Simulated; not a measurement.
# NbF6GdBa2, PBE: a self-consistent calculation at fixed positions

Program: an electronic-structure code (development build), plane waves with its own PAW datasets. The cell is a known structure type with other elements put in, then strained and with its atoms displaced. It was generated, and needn't be a real material.

## Input

Lengths are in Å, energies in eV and positions fractional. Keys for the starting density, mixing and convergence are left out.

```yaml
crystal:
  lattice:
    - [0.002399, 6.271303, 0.001266]
    - [6.277373, 0.002399, 0.000751]
    - [3.139353, 3.135952, -4.454009]
  atoms:
    - { symbol: Nb, position: [0.492899, 0.510017, 0.997031] }
    - { symbol: F, position: [0.24916, 0.286463, 0.460784] }
    - { symbol: F, position: [0.719913, 0.729091, 0.542111] }
    - { symbol: Gd, position: [0.998245, 0.989401, 0.006729] }
    - { symbol: F, position: [0.294829, 0.24464, 0.011086] }
    - { symbol: F, position: [0.218873, 0.685051, 0.036306] }
    - { symbol: F, position: [0.721262, 0.738451, 0.995716] }
    - { symbol: F, position: [0.753912, 0.295395, 0.002781] }
    - { symbol: Ba, position: [0.755942, 0.239637, 0.503416] }
    - { symbol: Ba, position: [0.261405, 0.747649, 0.503386] }
kpoints:
  mp_grid: { grid: [4, 4, 4], shift: [0.0, 0.0, 0.5] }
magnetization:
  spin_polarized: false
scf:
  occupations: { method: fermi_dirac }
  lower_state_search: "off"
hamiltonian:
  pseudopotentials: { kind: paw }
  xc: pbe
basis:
  ecutwfc: 420
```

## Result

- Free energy: -30633.7400 eV per cell, -3063.3740 eV per atom (its zero depends on the PAW datasets)
- Energy extrapolated to zero smearing: -30633.1748 eV per cell
- Valence electrons: 93
- k-points at the start of the run: 32
- Spin: not polarised

Electrons near each atom are the smooth valence density's integral over a sphere (radii in Å: Nb 1.40, F 0.96, Gd 1.40, Ba 1.40). The spheres may overlap, only waves up to 11 Å⁻¹ are summed, and the values aren't ionic charges.

| Atom | Electrons |
|---|---|
| Nb 1 | 11.94 |
| F 2 | 6.72 |
| F 3 | 6.74 |
| Gd 4 | 16.02 |
| F 5 | 6.73 |
| F 6 | 6.75 |
| F 7 | 6.74 |
| F 8 | 6.71 |
| Ba 9 | 7.40 |
| Ba 10 | 7.40 |

Long-wave Fourier components of the smooth valence density, as its integral over the cell times exp(-iG·r), in electrons:

| h k l | d, Å | Re | Im |
|---|---|---|---|
| 0 1 0 | 5.132 | -2.15 | 1.46 |
| 0 1 1 | 5.131 | -0.83 | 1.04 |
| 1 0 0 | 5.129 | 1.45 | -0.13 |
| 1 0 1 | 5.127 | -0.90 | -1.05 |
| 0 0 1 | 4.455 | 24.2 | -1.82 |
| 1 1 1 | 4.438 | 23.8 | 1.90 |
| 1 -1 0 | 4.435 | 23.8 | 1.61 |
| 1 1 0 | 3.145 | 14.0 | 1.52 |
| 1 1 2 | 3.143 | 15.1 | -1.33 |
| 1 -1 -1 | 3.143 | 14.8 | -4.26 |
| 1 -1 1 | 3.143 | 15.3 | -2.79 |
| 0 2 1 | 3.139 | 16.1 | -1.44 |
| 2 0 1 | 3.136 | 15.7 | 2.32 |
| 0 1 -1 | 2.685 | 3.74 | 0.54 |

This state isn't known to be the ground state.
